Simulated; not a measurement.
# Si2Ti6P4, r2SCAN +U: a self-consistent calculation at fixed positions

Program: an electronic-structure code (development build), plane waves with its own PAW datasets. The cell is a known structure type with other elements put in, at an estimated volume. It was generated, and needn't be a real material.

## Input

Lengths are in Å, energies in eV and positions fractional. Keys for the starting density, mixing and convergence are left out.

```yaml
crystal:
  lattice:
    - [1.681626, 2.912661, 0.0]
    - [-1.681626, 2.912661, 0.0]
    - [0.0, 0.0, 19.34534]
  atoms:
    - { symbol: Si, position: [0.0, 0.0, 0.25] }
    - { symbol: Si, position: [0.0, 0.0, 0.75] }
    - { symbol: Ti, position: [0.3333, 0.3334, 0.3654] }
    - { symbol: Ti, position: [0.6666, 0.6667, 0.8654] }
    - { symbol: Ti, position: [0.3333, 0.3334, 0.1346] }
    - { symbol: Ti, position: [0.6667, 0.6667, 0.6346] }
    - { symbol: Ti, position: [0.0, 0.0, 0.0] }
    - { symbol: Ti, position: [0.0, 0.0, 0.5] }
    - { symbol: P, position: [0.6667, 0.6666, 0.0723] }
    - { symbol: P, position: [0.3334, 0.3333, 0.5723] }
    - { symbol: P, position: [0.6667, 0.6666, 0.4277] }
    - { symbol: P, position: [0.3333, 0.3333, 0.9277] }
kpoints:
  mp_grid: { grid: [6, 6, 1], shift: [0.0, 0.0, 0.5] }
magnetization:
  spin_polarized: false
scf:
  occupations: { method: fermi_dirac, width: 0.0366 }
  lower_state_search: "off"
hamiltonian:
  pseudopotentials: { kind: paw }
  xc: r2scan
  hubbard:
    projectors: all-electron-ortho-atomic
    sites: [{ species: Ti, l: d, u_eff: 3.74 }]
basis:
  ecutwfc: 500
```

## Result

- Free energy: -19326.8254 eV per cell, -1610.5688 eV per atom (its zero depends on the PAW datasets)
- Energy extrapolated to zero smearing: -19326.8077 eV per cell
- Valence electrons: 100
- k-points at the start of the run: 13
- Spin: not polarised

Electrons near each atom are the smooth valence density's integral over a sphere (radii in Å: Si 1.40, Ti 1.40, P 1.39). The spheres may overlap, only waves up to 11 Å⁻¹ are summed, and the values aren't ionic charges.

| Atom | Electrons |
|---|---|
| Si 1 | 2.97 |
| Si 2 | 2.97 |
| Ti 3 | 11.16 |
| Ti 4 | 11.16 |
| Ti 5 | 11.16 |
| Ti 6 | 11.16 |
| Ti 7 | 11.44 |
| Ti 8 | 11.44 |
| P 9 | 5.45 |
| P 10 | 5.45 |
| P 11 | 5.45 |
| P 12 | 5.45 |

Eigenvalues of the Hubbard occupation matrices (for one spin):

- Ti 3 3d: 0.19 0.22 0.22 0.42 0.42
- Ti 4 3d: 0.19 0.22 0.22 0.42 0.42
- Ti 5 3d: 0.19 0.22 0.22 0.42 0.42
- Ti 6 3d: 0.19 0.22 0.22 0.42 0.42
- Ti 7 3d: 0.24 0.27 0.27 0.39 0.39
- Ti 8 3d: 0.24 0.27 0.27 0.39 0.39

Long-wave Fourier components of the smooth valence density, as its integral over the cell times exp(-iG·r), in electrons:

| h k l | d, Å | Re | Im |
|---|---|---|---|
| 0 0 2 | 9.673 | 21.2 | 0.00 |
| 0 0 4 | 4.836 | -16.5 | 0.00 |
| 0 0 6 | 3.224 | 15.7 | 0.00 |
| 0 1 0 | 2.913 | -1.55 | 0.00 |
| 1 0 0 | 2.913 | -1.55 | 0.00 |
| 1 1 0 | 2.913 | -1.55 | 0.00 |
| 0 1 1 | 2.880 | -15.5 | 0.01 |
| 0 1 -1 | 2.880 | 15.5 | -0.01 |
| 1 0 1 | 2.880 | -15.5 | -0.01 |
| 1 0 -1 | 2.880 | 15.5 | 0.00 |
| 1 1 1 | 2.880 | 15.5 | -0.01 |
| 1 1 -1 | 2.880 | -15.5 | 0.00 |
| 0 1 2 | 2.789 | 11.8 | 0.00 |
| 0 1 -2 | 2.789 | 11.8 | 0.00 |

This state isn't known to be the ground state.
